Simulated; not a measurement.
# CoO3Sr, a composed functional: a self-consistent calculation at fixed positions

Program: an electronic-structure code (development build), plane waves with its own PAW datasets. The cell is a known structure type with other elements put in, at an estimated volume. It was generated, and needn't be a real material.

## Input

Lengths are in Å, energies in eV and positions fractional. Keys for the starting density, mixing and convergence are left out.

```yaml
crystal:
  lattice:
    - [3.85183451, 0.0, 0.0]
    - [0.0, 3.85183451, 0.0]
    - [0.0, 0.0, 3.85183451]
  atoms:
    - { symbol: Co, position: [0.5, 0.5, 0.5], spin: 3.0 }
    - { symbol: O, position: [0.5, 0.5, 0.0] }
    - { symbol: O, position: [0.0, 0.5, 0.5] }
    - { symbol: O, position: [0.5, 0.0, 0.5] }
    - { symbol: Sr, position: [0.0, 0.0, 0.0] }
kpoints:
  mp_grid: { grid: [5, 5, 5], shift: [0, 0, 0] }
magnetization:
  spin_polarized: true
scf:
  occupations: { method: fermi_dirac }
hamiltonian:
  pseudopotentials: { kind: paw }
  xc:
    exchange: pbe
    correlation: pbe
    exx: { coeff: 0.414, omega: 0.157 }
basis:
  ecutwfc: 420
```

## Result

- Free energy: -10374.1757 eV per cell, -2074.8351 eV per atom (its zero depends on the PAW datasets)
- Energy extrapolated to zero smearing: -10374.1690 eV per cell
- Valence electrons: 45
- k-points at the start of the run: 10
- Spin: collinear
- Total spin moment of the cell: about 3.0 μB

Electrons near each atom are the smooth valence density's integral over a sphere (radii in Å: Co 1.39, O 0.95, Sr 1.40). The spheres may overlap, only waves up to 11 Å⁻¹ are summed, and the values aren't ionic charges. The spin moments are the program's own, from other spheres that don't overlap.

| Atom | Electrons | Spin moment, μB |
|---|---|---|
| Co 1 | 17.32 | 2.98 |
| O 2 | 5.74 | 0.13 |
| O 3 | 5.73 | -0.08 |
| O 4 | 5.71 | -0.17 |
| Sr 5 | 7.97 | 0.00 |

Long-wave Fourier components of the smooth valence density, as its integral over the cell times exp(-iG·r), in electrons:

| h k l | d, Å | Re | Im |
|---|---|---|---|
| 0 0 1 | 3.852 | -12.7 | 0.00 |
| 0 1 0 | 3.852 | -12.7 | 0.00 |
| 1 0 0 | 3.852 | -12.6 | 0.00 |
| 0 1 1 | 2.724 | 11.4 | 0.00 |
| 0 1 -1 | 2.724 | 11.4 | 0.00 |
| 1 0 1 | 2.724 | 11.4 | 0.00 |
| 1 0 -1 | 2.724 | 11.4 | 0.00 |
| 1 1 0 | 2.724 | 11.4 | 0.00 |
| 1 -1 0 | 2.724 | 11.4 | 0.00 |
| 1 1 1 | 2.224 | 3.14 | 0.00 |
| 1 1 -1 | 2.224 | 3.14 | 0.00 |
| 1 -1 1 | 2.224 | 3.14 | 0.00 |
| 1 -1 -1 | 2.224 | 3.14 | 0.00 |
| 0 0 2 | 1.926 | 19.9 | 0.00 |

This state isn't known to be the ground state.
